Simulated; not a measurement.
# Pb4Hf2Se6, a composed functional: a self-consistent calculation at fixed positions

Program: an electronic-structure code (development build), plane waves with its own PAW datasets. The cell is a known structure type with other elements put in, at an estimated volume, with no exact symmetry. It was generated, and needn't be a real material.

## Input

Lengths are in Å, energies in eV and positions fractional. Keys for the starting density, mixing and convergence are left out.

```yaml
crystal:
  lattice:
    - [7.88088029, -0.04007473, -0.13264218]
    - [-0.01907426, 3.85869346, -0.04292926]
    - [-1.49977883, -0.1097493, 10.3275041]
  atoms:
    - { symbol: Pb, position: [0.065976, 0.314573, 0.643079] }
    - { symbol: Pb, position: [0.959041, 0.749412, 0.340976] }
    - { symbol: Pb, position: [0.747265, 0.219024, 0.00053] }
    - { symbol: Pb, position: [0.244188, 0.731791, 0.990652] }
    - { symbol: Hf, position: [0.410114, 0.264223, 0.343372] }
    - { symbol: Hf, position: [0.575454, 0.73652, 0.651898] }
    - { symbol: Se, position: [0.119462, 0.153655, 0.19111] }
    - { symbol: Se, position: [0.882219, 0.749577, 0.832162] }
    - { symbol: Se, position: [0.475908, 0.314212, 0.787377] }
    - { symbol: Se, position: [0.564954, 0.749634, 0.210487] }
    - { symbol: Se, position: [0.685245, 0.285959, 0.507102] }
    - { symbol: Se, position: [0.300739, 0.742343, 0.504124] }
kpoints:
  mp_grid: { grid: [3, 5, 2], shift: [0.5, 0.5, 0.0] }
magnetization:
  spin_polarized: false
scf:
  occupations: { method: fermi_dirac }
  lower_state_search: "off"
hamiltonian:
  pseudopotentials: { kind: paw }
  xc:
    exchange: { pbe: { weight: 1.0, kappa: 0.733, mu: 0.1708 } }
    correlation: lda
basis:
  ecutwfc: 420
```

## Result

- Free energy: -112034.9072 eV per cell, -9336.2423 eV per atom (its zero depends on the PAW datasets)
- Energy extrapolated to zero smearing: -112034.7881 eV per cell
- Valence electrons: 204
- k-points at the start of the run: 16
- Spin: not polarised

Electrons near each atom are the smooth valence density's integral over a sphere (radii in Å: Pb 1.40, Hf 1.40, Se 1.40). The spheres may overlap, only waves up to 11 Å⁻¹ are summed, and the values aren't ionic charges.

| Atom | Electrons |
|---|---|
| Pb 1 | 11.91 |
| Pb 2 | 11.99 |
| Pb 3 | 11.93 |
| Pb 4 | 11.90 |
| Hf 5 | 23.97 |
| Hf 6 | 24.17 |
| Se 7 | 15.18 |
| Se 8 | 15.07 |
| Se 9 | 15.28 |
| Se 10 | 15.07 |
| Se 11 | 15.32 |
| Se 12 | 15.34 |

Long-wave Fourier components of the smooth valence density, as its integral over the cell times exp(-iG·r), in electrons:

| h k l | d, Å | Re | Im |
|---|---|---|---|
| 0 0 1 | 10.299 | -27.5 | -0.28 |
| 1 0 0 | 7.779 | -35.3 | -0.61 |
| 1 0 -1 | 6.751 | 45.7 | 8.40 |
| 1 0 1 | 5.777 | 0.73 | 1.06 |
| 0 0 2 | 5.149 | -15.4 | 0.33 |
| 1 0 -2 | 4.651 | 3.61 | -3.84 |
| 1 0 2 | 4.008 | 12.2 | 3.47 |
| 2 0 0 | 3.890 | 20.0 | -8.57 |
| 0 1 0 | 3.858 | -7.75 | 4.40 |
| 2 0 -1 | 3.849 | -16.5 | -0.76 |
| 0 1 -1 | 3.640 | 25.1 | 16.3 |
| 0 1 1 | 3.586 | -6.06 | -11.5 |
| 1 -1 0 | 3.475 | 16.9 | -4.86 |
| 2 0 1 | 3.460 | -10.3 | 4.76 |

This state isn't known to be the ground state.
